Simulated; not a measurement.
# SSeAu4, r2SCAN: a self-consistent calculation at fixed positions

Program: an electronic-structure code (development build), plane waves with its own PAW datasets. The cell is a crystal's, with a point defect. It was generated, and needn't be a real material.

## Input

Lengths are in Å, energies in eV and positions fractional. Keys for the starting density, mixing and convergence are left out.

```yaml
crystal:
  lattice:
    - [5.112335, -0.023075, 0.001142]
    - [-0.023075, 5.258598, 0.063087]
    - [0.001142, 0.063087, 5.182525]
  atoms:
    - { symbol: S, position: [0.015804, 0.97738, 0.00783] }
    - { symbol: Se, position: [0.479722, 0.519172, 0.49049] }
    - { symbol: Au, position: [0.259575, 0.221918, 0.241234] }
    - { symbol: Au, position: [0.204341, 0.749183, 0.755726] }
    - { symbol: Au, position: [0.757114, 0.749594, 0.23907] }
    - { symbol: Au, position: [0.751188, 0.25014, 0.729858] }
kpoints:
  mp_grid: { grid: [4, 4, 4], shift: [0.0, 0.0, 0.0] }
magnetization:
  spin_polarized: false
scf:
  occupations: { method: fermi_dirac, width: 0.0955 }
  lower_state_search: "off"
hamiltonian:
  pseudopotentials: { kind: paw }
  xc: r2scan
basis:
  ecutwfc: 500
```

## Result

- Free energy: -59036.9813 eV per cell, -9839.4969 eV per atom (its zero depends on the PAW datasets)
- Energy extrapolated to zero smearing: -59036.9813 eV per cell
- Valence electrons: 98
- k-points at the start of the run: 36
- Spin: not polarised

Electrons near each atom are the smooth valence density's integral over a sphere (radii in Å: S 1.32, Se 1.40, Au 1.40). The spheres may overlap, only waves up to 11 Å⁻¹ are summed, and the values aren't ionic charges.

| Atom | Electrons |
|---|---|
| S 1 | 6.39 |
| Se 2 | 15.79 |
| Au 3 | 18.08 |
| Au 4 | 18.24 |
| Au 5 | 18.21 |
| Au 6 | 17.91 |

Long-wave Fourier components of the smooth valence density, as its integral over the cell times exp(-iG·r), in electrons:

| h k l | d, Å | Re | Im |
|---|---|---|---|
| 0 1 0 | 5.257 | -6.57 | 2.51 |
| 0 0 1 | 5.181 | -8.72 | -1.12 |
| 1 0 0 | 5.112 | -4.82 | -1.50 |
| 0 1 1 | 3.736 | 15.8 | -0.44 |
| 1 -1 0 | 3.682 | 15.1 | -5.40 |
| 1 1 0 | 3.649 | 14.9 | 3.00 |
| 0 1 -1 | 3.647 | 15.1 | 3.31 |
| 1 0 1 | 3.640 | 14.8 | 3.85 |
| 1 0 -1 | 3.638 | 15.9 | -5.49 |
| 1 -1 -1 | 3.025 | -5.60 | 43.5 |
| 1 1 1 | 3.008 | -14.9 | 45.7 |
| 1 -1 1 | 2.978 | -5.42 | -50.0 |
| 1 1 -1 | 2.959 | -6.64 | -44.8 |
| 0 2 0 | 2.629 | -29.1 | -5.44 |

This state isn't known to be the ground state.
